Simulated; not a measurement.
# O4Rb2Co2, a composed functional: a self-consistent calculation at fixed positions

Program: an electronic-structure code (development build), plane waves with its own PAW datasets. The cell is a known structure type with other elements put in, at an estimated volume. It was generated, and needn't be a real material. It carries a charge of -1 e.

## Input

Lengths are in Å, energies in eV and positions fractional. Keys for the starting density, mixing and convergence are left out.

```yaml
crystal:
  lattice:
    - [3.931402, 0.0, 0.0]
    - [0.0, 3.931402, 0.0]
    - [0.0, 0.0, 8.157839]
  atoms:
    - { symbol: O, position: [0.75, 0.25, 0.0] }
    - { symbol: O, position: [0.25, 0.75, 0.0] }
    - { symbol: Rb, position: [0.25, 0.25, 0.6598] }
    - { symbol: Rb, position: [0.75, 0.75, 0.3402] }
    - { symbol: Co, position: [0.25, 0.25, 0.0768] }
    - { symbol: Co, position: [0.75, 0.75, 0.9232] }
    - { symbol: O, position: [0.25, 0.25, 0.3188] }
    - { symbol: O, position: [0.75, 0.75, 0.6812] }
kpoints:
  mp_grid: { grid: [5, 5, 3], shift: [0.0, 0.0, 0.0] }
magnetization:
  spin_polarized: false
scf:
  occupations: { method: fermi_dirac }
  lower_state_search: "off"
hamiltonian:
  pseudopotentials: { kind: paw }
  xc: { exchange: { rpbe: 0.74, pbe: 0.26 }, correlation: vwn5 }
total_charge: -1
basis:
  ecutwfc: 420
```

## Result

- Free energy: -19244.7437 eV per cell, -2405.5930 eV per atom (its zero depends on the PAW datasets)
- Energy extrapolated to zero smearing: -19244.5649 eV per cell
- Valence electrons: 77
- k-points at the start of the run: 12
- Spin: not polarised

Electrons near each atom are the smooth valence density's integral over a sphere (radii in Å: O 0.95, Rb 1.40, Co 1.39). The spheres may overlap, only waves up to 11 Å⁻¹ are summed, and the values aren't ionic charges.

| Atom | Electrons |
|---|---|
| O 1 | 5.67 |
| O 2 | 5.67 |
| Rb 3 | 7.58 |
| Rb 4 | 7.58 |
| Co 5 | 16.78 |
| Co 6 | 16.78 |
| O 7 | 5.64 |
| O 8 | 5.64 |

Long-wave Fourier components of the smooth valence density, as the integral over the cell of the density times exp(-iG·r), in electrons:

| h k l | d, Å | Re | Im |
|---|---|---|---|
| 0 0 1 | 8.158 | 26.8 | 0.00 |
| 0 0 2 | 4.079 | 14.6 | 0.00 |
| 0 1 1 | 3.542 | -13.2 | 0.00 |
| 0 1 -1 | 3.542 | 13.2 | 0.00 |
| 1 0 1 | 3.542 | -13.2 | 0.00 |
| 1 0 -1 | 3.542 | 13.2 | 0.00 |
| 0 1 2 | 2.831 | -20.4 | 0.00 |
| 0 1 -2 | 2.831 | 20.4 | 0.00 |
| 1 0 2 | 2.831 | -20.4 | 0.00 |
| 1 0 -2 | 2.831 | 20.4 | 0.00 |
| 1 1 0 | 2.780 | -31.8 | 0.00 |
| 1 -1 0 | 2.780 | 31.8 | 0.00 |
| 0 0 3 | 2.719 | 27.0 | 0.00 |
| 1 1 1 | 2.631 | -5.29 | 0.00 |

This state isn't known to be the ground state. Spin polarisation was switched off, and a magnetic state may lie much lower.
